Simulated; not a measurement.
# Ge6Cd3, HSE06: a self-consistent calculation at fixed positions

Program: an electronic-structure code (development build), plane waves with its own PAW datasets. The cell is a known structure type with other elements put in, then strained and with its atoms displaced. It was generated, and needn't be a real material.

## Input

Lengths are in Å, energies in eV and positions fractional. Keys for the starting density, mixing and convergence are left out.

```yaml
crystal:
  lattice:
    - [4.995478, -0.010543, 0.176861]
    - [-2.506869, 4.40876, -0.004771]
    - [0.242781, 0.132608, 6.706263]
  atoms:
    - { symbol: Ge, position: [0.23149, 0.343234, 0.492661] }
    - { symbol: Ge, position: [0.80498, 0.160926, 0.847783] }
    - { symbol: Ge, position: [0.692841, 0.839447, 0.143832] }
    - { symbol: Ge, position: [0.836379, 0.65036, 0.485717] }
    - { symbol: Ge, position: [0.185906, 0.856562, 0.819915] }
    - { symbol: Ge, position: [0.327844, 0.229823, 0.160863] }
    - { symbol: Cd, position: [0.475229, 0.005054, 0.491721] }
    - { symbol: Cd, position: [0.484048, 0.513393, 0.813981] }
    - { symbol: Cd, position: [0.978946, 0.512305, 0.154029] }
kpoints:
  mp_grid: { grid: [3, 2, 2], shift: [0, 0, 0] }
magnetization:
  spin_polarized: false
scf:
  occupations: { method: fermi_dirac, width: 0.083 }
hamiltonian:
  pseudopotentials: { kind: paw }
  xc: hse06
basis:
  ecutwfc: 420
```

## Result

The hybrid ran on the mesh above. Its free energy and density were then corrected to a 4×4×3 mesh, by adding the change that a PBE run showed between the two meshes.

- Free energy: -50542.2674 eV per cell, -5615.8075 eV per atom (its zero depends on the PAW datasets)
- Valence electrons: 144
- k-points at the start of the run: 8
- Spin: not polarised

Electrons near each atom are the smooth valence density's integral over a sphere (radii in Å: Ge 1.40, Cd 1.40). The spheres may overlap, only waves up to 11 Å⁻¹ are summed, and the values aren't ionic charges.

| Atom | Electrons |
|---|---|
| Ge 1 | 13.18 |
| Ge 2 | 13.04 |
| Ge 3 | 13.10 |
| Ge 4 | 13.09 |
| Ge 5 | 13.06 |
| Ge 6 | 13.13 |
| Cd 7 | 19.04 |
| Cd 8 | 19.12 |
| Cd 9 | 19.08 |

Long-wave Fourier components of the smooth valence density, as its integral over the cell times exp(-iG·r), in electrons:

| h k l | d, Å | Re | Im |
|---|---|---|---|
| 0 0 1 | 6.690 | 1.26 | 0.21 |
| 0 1 0 | 4.401 | -8.49 | -0.57 |
| 1 -1 0 | 4.350 | 1.07 | -5.13 |
| 1 0 0 | 4.327 | -9.87 | -2.72 |
| 1 0 1 | 3.776 | 13.6 | -4.90 |
| 0 1 1 | 3.744 | -9.04 | 3.87 |
| 1 -1 1 | 3.721 | -0.19 | 11.3 |
| 0 1 -1 | 3.612 | -4.99 | -3.39 |
| 1 -1 -1 | 3.577 | 5.25 | 4.50 |
| 1 0 -1 | 3.505 | 5.68 | 18.7 |
| 0 0 2 | 3.345 | 2.64 | -0.49 |
| 1 0 2 | 2.757 | -1.61 | -7.42 |
| 0 1 2 | 2.715 | 9.12 | 4.07 |
| 1 -1 2 | 2.709 | -7.00 | -2.44 |

This state isn't known to be the ground state.
